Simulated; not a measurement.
# F12Zr2V2, PBE: a self-consistent calculation at fixed positions

Program: an electronic-structure code (development build), plane waves with its own PAW datasets. The cell is a slab in vacuum. It was generated, and needn't be a real material.

## Input

Lengths are in Å, energies in eV and positions fractional. Keys for the starting density, mixing and convergence are left out.

```yaml
crystal:
  lattice:
    - [5.995329, 0.0, 0.0]
    - [2.969119, -4.891615, 0.0]
    - [0.0, 0.0, 18.408254]
  atoms:
    - { symbol: F, position: [0.531455, 0.106937, 0.221746] }
    - { symbol: F, position: [0.864, 0.469272, 0.478752] }
    - { symbol: F, position: [0.048792, 0.093061, 0.222897] }
    - { symbol: F, position: [0.361973, 0.465928, 0.481664] }
    - { symbol: F, position: [0.869059, 0.394132, 0.097555] }
    - { symbol: F, position: [0.200212, 0.776921, 0.356108] }
    - { symbol: F, position: [0.376159, 0.403616, 0.098326] }
    - { symbol: F, position: [0.690467, 0.77713, 0.356648] }
    - { symbol: F, position: [0.035833, 0.594623, 0.227382] }
    - { symbol: F, position: [0.362493, 0.961076, 0.478843] }
    - { symbol: F, position: [0.371025, 0.896919, 0.095832] }
    - { symbol: F, position: [0.693218, 0.27713, 0.354764] }
    - { symbol: Zr, position: [0.213378, 0.226805, 0.162846] }
    - { symbol: Zr, position: [0.518522, 0.637981, 0.415995] }
    - { symbol: V, position: [0.525693, 0.56083, 0.035611] }
    - { symbol: V, position: [0.875204, 0.936706, 0.287314] }
kpoints:
  mp_grid: { grid: [4, 4, 1], shift: [0.5, 0.5, 0.0] }
magnetization:
  spin_polarized: false
scf:
  occupations: { method: fermi_dirac }
  lower_state_search: "off"
hamiltonian:
  pseudopotentials: { kind: paw }
  xc: pbe
basis:
  ecutwfc: 420
```

## Result

- Free energy: -23902.3122 eV per cell, -1493.8945 eV per atom (its zero depends on the PAW datasets)
- Energy extrapolated to zero smearing: -23901.9049 eV per cell
- Valence electrons: 134
- k-points at the start of the run: 8
- Spin: not polarised

Electrons near each atom are the smooth valence density's integral over a sphere (radii in Å: F 0.96, Zr 1.40, V 1.40). The spheres may overlap, only waves up to 11 Å⁻¹ are summed, and the values aren't ionic charges.

| Atom | Electrons |
|---|---|
| F 1 | 6.74 |
| F 2 | 6.61 |
| F 3 | 6.79 |
| F 4 | 6.63 |
| F 5 | 6.71 |
| F 6 | 6.74 |
| F 7 | 6.75 |
| F 8 | 6.75 |
| F 9 | 6.72 |
| F 10 | 6.67 |
| F 11 | 6.75 |
| F 12 | 6.71 |
| Zr 13 | 10.47 |
| Zr 14 | 10.52 |
| V 15 | 12.05 |
| V 16 | 11.98 |

Long-wave Fourier components of the smooth valence density, as its integral over the cell times exp(-iG·r), in electrons:

| h k l | d, Å | Re | Im |
|---|---|---|---|
| 0 0 1 | 18.408 | -8.12 | -82.6 |
| 0 0 2 | 9.204 | 3.37 | -0.92 |
| 0 0 3 | 6.136 | -8.61 | -26.1 |
| 1 0 0 | 5.125 | -15.1 | -4.06 |
| 1 1 0 | 5.098 | 8.55 | -13.0 |
| 1 0 1 | 4.937 | -0.41 | -11.0 |
| 1 0 -1 | 4.937 | -1.26 | -4.82 |
| 1 1 1 | 4.913 | 0.80 | -4.26 |
| 1 1 -1 | 4.913 | -4.48 | -1.13 |
| 0 1 0 | 4.892 | -10.1 | 3.50 |
| 0 1 1 | 4.728 | -4.25 | -20.9 |
| 0 1 -1 | 4.728 | -3.47 | -6.38 |
| 0 0 4 | 4.602 | 3.64 | -2.82 |
| 1 0 2 | 4.478 | -50.4 | -8.40 |

This state isn't known to be the ground state.
